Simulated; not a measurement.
# S16Pb2Mo12, LDA: a self-consistent calculation at fixed positions

Program: an electronic-structure code (development build), plane waves with its own PAW datasets. The cell is strained, with displaced atoms. It was generated, and needn't be a real material.

## Input

Lengths are in Å, energies in eV and positions fractional. Keys for the starting density, mixing and convergence are left out.

```yaml
crystal:
  lattice:
    - [4.665001, 8.137444, 0.023468]
    - [-4.658965, 2.72023, 3.919964]
    - [4.627044, -2.668101, 7.765139]
  atoms:
    - { symbol: S, position: [0.006523, 0.225364, 0.232394] }
    - { symbol: S, position: [0.49185, 0.256464, 0.742871] }
    - { symbol: S, position: [0.993966, 0.790555, 0.763239] }
    - { symbol: S, position: [0.500531, 0.775332, 0.254713] }
    - { symbol: S, position: [0.309527, 0.114713, 0.067821] }
    - { symbol: S, position: [0.828839, 0.135401, 0.572782] }
    - { symbol: S, position: [0.297319, 0.365879, 0.435249] }
    - { symbol: S, position: [0.813473, 0.380867, 0.923877] }
    - { symbol: S, position: [0.377393, 0.750976, 0.753024] }
    - { symbol: S, position: [0.85318, 0.75287, 0.275447] }
    - { symbol: S, position: [0.154378, 0.903675, 0.453472] }
    - { symbol: S, position: [0.658275, 0.869566, 0.947636] }
    - { symbol: S, position: [0.202401, 0.633395, 0.060498] }
    - { symbol: S, position: [0.708835, 0.649005, 0.571905] }
    - { symbol: S, position: [0.125172, 0.240319, 0.743708] }
    - { symbol: S, position: [0.637273, 0.257357, 0.258697] }
    - { symbol: Pb, position: [0.974601, 0.981047, 0.997747] }
    - { symbol: Pb, position: [0.496315, 0.004324, 0.490348] }
    - { symbol: Mo, position: [0.334576, 0.399123, 0.877659] }
    - { symbol: Mo, position: [0.831323, 0.413029, 0.413436] }
    - { symbol: Mo, position: [0.071728, 0.200612, 0.489597] }
    - { symbol: Mo, position: [0.595969, 0.202224, 0.988194] }
    - { symbol: Mo, position: [0.078813, 0.562728, 0.335856] }
    - { symbol: Mo, position: [0.580609, 0.576716, 0.816792] }
    - { symbol: Mo, position: [0.176428, 0.567502, 0.588745] }
    - { symbol: Mo, position: [0.671467, 0.558653, 0.10266] }
    - { symbol: Mo, position: [0.439727, 0.809877, 0.992094] }
    - { symbol: Mo, position: [0.9242, 0.769843, 0.533032] }
    - { symbol: Mo, position: [0.406637, 0.415628, 0.200958] }
    - { symbol: Mo, position: [0.879365, 0.435977, 0.69931] }
kpoints:
  mp_grid: { grid: [2, 3, 2], shift: [0.5, 0.5, 0.0] }
magnetization:
  spin_polarized: false
scf:
  occupations: { method: fermi_dirac }
  lower_state_search: "off"
hamiltonian:
  pseudopotentials: { kind: paw }
  xc: lda
basis:
  ecutwfc: 420
```

## Result

- Free energy: -95245.0193 eV per cell, -3174.8340 eV per atom (its zero depends on the PAW datasets)
- Energy extrapolated to zero smearing: -95244.7581 eV per cell
- Valence electrons: 292
- k-points at the start of the run: 6
- Spin: not polarised

Electrons near each atom are the smooth valence density's integral over a sphere (radii in Å: S 1.32, Pb 1.40, Mo 1.40). The spheres may overlap, only waves up to 11 Å⁻¹ are summed, and the values aren't ionic charges.

| Atom | Electrons |
|---|---|
| S 1 | 5.29 |
| S 2 | 5.62 |
| S 3 | 5.44 |
| S 4 | 5.30 |
| S 5 | 5.30 |
| S 6 | 5.55 |
| S 7 | 5.59 |
| S 8 | 5.60 |
| S 9 | 5.52 |
| S 10 | 5.35 |
| S 11 | 5.65 |
| S 12 | 5.86 |
| S 13 | 5.23 |
| S 14 | 5.65 |
| S 15 | 5.33 |
| S 16 | 5.42 |
| Pb 17 | 11.88 |
| Pb 18 | 11.84 |
| Mo 19 | 12.78 |
| Mo 20 | 12.87 |
| Mo 21 | 13.08 |
| Mo 22 | 12.75 |
| Mo 23 | 12.76 |
| Mo 24 | 12.96 |
| Mo 25 | 12.77 |
| Mo 26 | 12.71 |
| Mo 27 | 13.03 |
| Mo 28 | 13.16 |
| Mo 29 | 12.53 |
| Mo 30 | 12.89 |

Long-wave Fourier components of the smooth valence density, as its integral over the cell times exp(-iG·r), in electrons:

| h k l | d, Å | Re | Im |
|---|---|---|---|
| 0 0 1 | 9.422 | -4.28 | 6.03 |
| 1 0 0 | 9.380 | -0.40 | 6.67 |
| 0 1 0 | 6.666 | -45.3 | -3.55 |
| 1 0 1 | 6.649 | -57.7 | 4.77 |
| 1 0 -1 | 6.646 | -55.2 | 4.99 |
| 0 1 1 | 5.509 | 1.95 | -0.71 |
| 1 1 0 | 5.454 | -3.08 | -1.99 |
| 1 -1 0 | 5.414 | 2.31 | -3.17 |
| 0 1 -1 | 5.377 | 9.30 | 3.00 |
| 1 1 1 | 4.765 | 35.9 | 1.37 |
| 1 -1 -1 | 4.737 | 29.1 | -1.18 |
| 0 0 2 | 4.711 | 35.7 | 6.40 |
| 2 0 0 | 4.690 | 31.1 | 4.62 |
| 1 1 -1 | 4.677 | 26.7 | -3.90 |

This state isn't known to be the ground state.
